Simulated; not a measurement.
# Co4Cu4La2, a composed functional: a self-consistent calculation at fixed positions

Program: an electronic-structure code (development build), plane waves with its own PAW datasets. The cell is a known structure type with other elements put in, at an estimated volume. It was generated, and needn't be a real material.

## Input

Lengths are in Å, energies in eV and positions fractional. Keys for the starting density, mixing and convergence are left out.

```yaml
crystal:
  lattice:
    - [3.99804538, 0.0, 0.0]
    - [0.0, 3.99804538, 0.0]
    - [0.0, 0.0, 9.41206443]
  atoms:
    - { symbol: Co, position: [0.0, 0.5, 0.8785] }
    - { symbol: Co, position: [0.5, 0.0, 0.1215] }
    - { symbol: Cu, position: [0.0, 0.5, 0.6303] }
    - { symbol: Cu, position: [0.5, 0.0, 0.3697] }
    - { symbol: La, position: [0.0, 0.5, 0.239] }
    - { symbol: La, position: [0.5, 0.0, 0.761] }
    - { symbol: Co, position: [0.0, 0.0, 0.5] }
    - { symbol: Co, position: [0.5, 0.5, 0.5] }
    - { symbol: Cu, position: [0.0, 0.0, 0.0] }
    - { symbol: Cu, position: [0.5, 0.5, 0.0] }
kpoints:
  mp_grid: { grid: [5, 5, 2], shift: [0.0, 0.0, 0.5] }
magnetization:
  spin_polarized: false
scf:
  occupations: { method: fermi_dirac }
  lower_state_search: "off"
hamiltonian:
  pseudopotentials: { kind: paw }
  xc: { exchange: rpw86, correlation: pbe }
basis:
  ecutwfc: 420
```

## Result

- Free energy: -59835.2711 eV per cell, -5983.5271 eV per atom (its zero depends on the PAW datasets)
- Energy extrapolated to zero smearing: -59835.0212 eV per cell
- Valence electrons: 166
- k-points at the start of the run: 6
- Spin: not polarised

Electrons near each atom are the smooth valence density's integral over a sphere (radii in Å: Co 1.39, Cu 1.40, La 1.40). The spheres may overlap, only waves up to 11 Å⁻¹ are summed, and the values aren't ionic charges.

| Atom | Electrons |
|---|---|
| Co 1 | 16.92 |
| Co 2 | 16.92 |
| Cu 3 | 18.90 |
| Cu 4 | 18.90 |
| La 5 | 8.34 |
| La 6 | 8.34 |
| Co 7 | 16.66 |
| Co 8 | 16.66 |
| Cu 9 | 18.92 |
| Cu 10 | 18.92 |

Long-wave Fourier components of the smooth valence density, as its integral over the cell times exp(-iG·r), in electrons:

| h k l | d, Å | Re | Im |
|---|---|---|---|
| 0 0 1 | 9.412 | 3.90 | 0.00 |
| 0 0 2 | 4.706 | 48.8 | 0.00 |
| 0 1 1 | 3.680 | 0.00 | -31.4 |
| 0 1 -1 | 3.680 | 0.00 | 31.4 |
| 1 0 1 | 3.680 | 0.00 | 31.4 |
| 1 0 -1 | 3.680 | 0.00 | -31.4 |
| 0 0 3 | 3.137 | 8.04 | 0.00 |
| 0 1 2 | 3.047 | 0.00 | 4.91 |
| 0 1 -2 | 3.047 | 0.00 | -4.91 |
| 1 0 2 | 3.047 | 0.00 | -4.91 |
| 1 0 -2 | 3.047 | 0.00 | 4.91 |
| 1 1 0 | 2.827 | -7.20 | 0.00 |
| 1 -1 0 | 2.827 | -7.20 | 0.00 |
| 1 1 1 | 2.708 | 5.02 | 0.00 |

This state isn't known to be the ground state.
